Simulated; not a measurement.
# YbIn5Co, PBE +U: a self-consistent calculation at fixed positions

Program: an electronic-structure code (development build), plane waves with its own PAW datasets. The cell matches entry 1536992 of the Crystallography Open Database, at 0.961 times its volume per atom.

## Input

Lengths are in Å, energies in eV and positions fractional. Keys for the starting density, mixing and convergence are left out.

```yaml
crystal:
  lattice:
    - [4.49918019, 0.0, 0.0]
    - [0.0, 4.49918019, 0.0]
    - [0.0, 0.0, 7.3354697]
  atoms:
    - { symbol: Yb, position: [0.0, 0.0, 0.0], spin: 1.0 }
    - { symbol: In, position: [0.5, 0.5, 0.0] }
    - { symbol: In, position: [0.5, 0.0, 0.30469] }
    - { symbol: In, position: [0.0, 0.5, 0.30469] }
    - { symbol: In, position: [0.5, 0.0, 0.69531] }
    - { symbol: In, position: [0.0, 0.5, 0.69531] }
    - { symbol: Co, position: [0.0, 0.0, 0.5], spin: 3.0 }
kpoints:
  mp_grid: { grid: [4, 4, 3], shift: [0.5, 0.5, 0.0] }
magnetization:
  spin_polarized: true
scf:
  occupations: { method: methfessel_paxton, width: 0.062 }
hamiltonian:
  pseudopotentials: { kind: paw }
  xc: pbe
  hubbard:
    projectors: all-electron-ortho-atomic
    sites:
      - { species: Co, l: d, u_eff: 4.95 }
      - { species: Yb, l: f, u_eff: 7.0 }
basis:
  ecutwfc: 420
```

## Result

- Free energy: -46908.1747 eV per cell, -6701.1678 eV per atom (its zero depends on the PAW datasets)
- Energy extrapolated to zero smearing: -46908.1743 eV per cell
- Valence electrons: 106
- k-points at the start of the run: 6
- Spin: collinear
- Total spin moment of the cell: about 1.6 μB

Electrons near each atom are the smooth valence density's integral over a sphere (radii in Å: Yb 1.40, In 1.40, Co 1.39). The spheres may overlap, only waves up to 11 Å⁻¹ are summed, and the values aren't ionic charges. The spin moments are the program's own, from other spheres that don't overlap.

| Atom | Electrons | Spin moment, μB |
|---|---|---|
| Yb 1 | 22.24 | -0.02 |
| In 2 | 11.53 | -0.01 |
| In 3 | 11.61 | -0.02 |
| In 4 | 11.61 | -0.02 |
| In 5 | 11.61 | -0.02 |
| In 6 | 11.61 | -0.02 |
| Co 7 | 16.62 | 1.78 |

Long-wave Fourier components of the smooth valence density, as its integral over the cell times exp(-iG·r), in electrons:

| h k l | d, Å | Re | Im |
|---|---|---|---|
| 0 0 1 | 7.335 | 2.15 | 0.00 |
| 0 1 0 | 4.499 | 24.7 | 0.00 |
| 1 0 0 | 4.499 | 24.7 | 0.00 |
| 0 1 1 | 3.835 | -4.42 | 0.00 |
| 0 1 -1 | 3.835 | -4.42 | 0.00 |
| 1 0 1 | 3.835 | -4.42 | 0.00 |
| 1 0 -1 | 3.835 | -4.42 | 0.00 |
| 0 0 2 | 3.668 | 13.7 | 0.00 |
| 1 1 0 | 3.181 | 6.16 | 0.00 |
| 1 -1 0 | 3.181 | 6.16 | 0.00 |
| 1 1 1 | 2.919 | 21.1 | 0.00 |
| 1 1 -1 | 2.919 | 21.1 | 0.00 |
| 1 -1 1 | 2.919 | 21.1 | 0.00 |
| 1 -1 -1 | 2.919 | 21.1 | 0.00 |

This state isn't known to be the ground state.
